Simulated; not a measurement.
# YbCd, a composed functional: a self-consistent calculation at fixed positions

Program: an electronic-structure code (development build), plane waves with its own PAW datasets. The cell is a known structure type with other elements put in, at an estimated volume. It was generated, and needn't be a real material.

## Input

Lengths are in Å, energies in eV and positions fractional. Keys for the starting density, mixing and convergence are left out.

```yaml
crystal:
  lattice:
    - [0.0, 2.695435, 2.695435]
    - [2.695435, 0.0, 2.695435]
    - [2.695435, 2.695435, 0.0]
  atoms:
    - { symbol: Yb, position: [0.0, 0.0, 0.0], spin: 1.0 }
    - { symbol: Cd, position: [0.5, 0.5, 0.5] }
kpoints:
  mp_grid: { grid: [6, 6, 6], shift: [0, 0, 0] }
magnetization:
  spin_polarized: true
scf:
  occupations: { method: cold, width: 0.1517 }
hamiltonian:
  pseudopotentials: { kind: paw }
  xc: { preset: r2scan0, exx: 0.227 }
basis:
  ecutwfc: 500
```

## Result

- Free energy: -22066.5883 eV per cell, -11033.2941 eV per atom (its zero depends on the PAW datasets)
- Energy extrapolated to zero smearing: -22066.5871 eV per cell
- Valence electrons: 44
- k-points at the start of the run: 16
- Spin: collinear, with every site's spin moment under 0.01 μB

Electrons near each atom are the smooth valence density's integral over a sphere (radii in Å: Yb 1.40, Cd 1.40). The spheres may overlap, only waves up to 11 Å⁻¹ are summed, and the values aren't ionic charges.

| Atom | Electrons |
|---|---|
| Yb 1 | 22.47 |
| Cd 2 | 19.25 |

Long-wave Fourier components of the smooth valence density, as the integral over the cell of the density times exp(-iG·r), in electrons:

| h k l | d, Å | Re | Im |
|---|---|---|---|
| 0 0 1 | 3.112 | 3.10 | 0.00 |
| 0 1 0 | 3.112 | 3.10 | 0.00 |
| 1 0 0 | 3.112 | 3.10 | 0.00 |
| 1 1 1 | 3.112 | 3.10 | 0.00 |
| 0 1 1 | 2.695 | 27.8 | 0.00 |
| 1 0 1 | 2.695 | 27.8 | 0.00 |
| 1 1 0 | 2.695 | 27.8 | 0.00 |
| 1 2 1 | 1.906 | 20.0 | 0.00 |
| 2 1 1 | 1.906 | 20.0 | 0.00 |
| 0 1 -1 | 1.906 | 20.0 | 0.00 |
| 1 0 -1 | 1.906 | 20.0 | 0.00 |
| 1 1 2 | 1.906 | 20.0 | 0.00 |
| 1 -1 0 | 1.906 | 20.0 | 0.00 |
| 0 1 2 | 1.625 | 2.44 | 0.00 |

This state isn't known to be the ground state.
